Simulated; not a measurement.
# Bi4Se4Te2, r2SCAN: a self-consistent calculation at fixed positions

Program: an electronic-structure code (development build), plane waves with its own PAW datasets. The cell is a slab in vacuum. It was generated, and needn't be a real material.

## Input

Lengths are in Å, energies in eV and positions fractional. Keys for the starting density, mixing and convergence are left out.

```yaml
crystal:
  lattice:
    - [10.136245, 0.0, 0.0]
    - [0.007331, -4.162569, 0.0]
    - [0.0, 0.0, 14.684592]
  atoms:
    - { symbol: Bi, position: [0.847363, 0.952631, 0.160884] }
    - { symbol: Bi, position: [0.971139, 0.533347, 0.431526] }
    - { symbol: Bi, position: [0.201203, 0.482419, 0.016844] }
    - { symbol: Bi, position: [0.273649, 0.863314, 0.265861] }
    - { symbol: Se, position: [0.373846, 0.934303, 0.086114] }
    - { symbol: Se, position: [0.458213, 0.447371, 0.320104] }
    - { symbol: Se, position: [0.662679, 0.479067, 0.122958] }
    - { symbol: Se, position: [0.756397, 0.014344, 0.367599] }
    - { symbol: Te, position: [0.074631, 0.485456, 0.22202] }
    - { symbol: Te, position: [0.189034, 0.923544, 0.487453] }
kpoints:
  mp_grid: { grid: [2, 4, 1], shift: [0.0, 0.5, 0.0] }
magnetization:
  spin_polarized: false
scf:
  occupations: { method: fermi_dirac, width: 0.0603 }
  lower_state_search: "off"
hamiltonian:
  pseudopotentials: { kind: paw }
  xc: r2scan
basis:
  ecutwfc: 500
```

## Result

- Free energy: -85544.3984 eV per cell, -8554.4398 eV per atom (its zero depends on the PAW datasets)
- Energy extrapolated to zero smearing: -85544.3332 eV per cell
- Valence electrons: 156
- k-points at the start of the run: 4
- Spin: not polarised

Electrons near each atom are the smooth valence density's integral over a sphere (radii in Å: Bi 1.40, Se 1.40, Te 1.40). The spheres may overlap, only waves up to 11 Å⁻¹ are summed, and the values aren't ionic charges.

| Atom | Electrons |
|---|---|
| Bi 1 | 12.62 |
| Bi 2 | 12.63 |
| Bi 3 | 12.66 |
| Bi 4 | 12.80 |
| Se 5 | 14.81 |
| Se 6 | 14.80 |
| Se 7 | 14.82 |
| Se 8 | 14.71 |
| Te 9 | 14.21 |
| Te 10 | 14.01 |

Long-wave Fourier components of the smooth valence density, as its integral over the cell times exp(-iG·r), in electrons:

| h k l | d, Å | Re | Im |
|---|---|---|---|
| 0 0 1 | 14.685 | 1.98 | -95.8 |
| 1 0 0 | 10.136 | 9.73 | -20.3 |
| 1 0 1 | 8.342 | -16.6 | -3.88 |
| 1 0 -1 | 8.342 | -15.1 | -3.48 |
| 0 0 2 | 7.342 | 0.02 | -6.37 |
| 1 0 2 | 5.946 | 6.56 | -8.21 |
| 1 0 -2 | 5.946 | 8.66 | -17.1 |
| 2 0 0 | 5.068 | -23.6 | 1.59 |
| 0 0 3 | 4.895 | -4.95 | -25.3 |
| 2 0 1 | 4.791 | -1.90 | 9.15 |
| 2 0 -1 | 4.791 | -17.6 | -6.14 |
| 1 0 3 | 4.408 | -3.66 | -2.52 |
| 1 0 -3 | 4.408 | -42.6 | -13.8 |
| 2 0 2 | 4.171 | -16.1 | 0.09 |

This state isn't known to be the ground state.
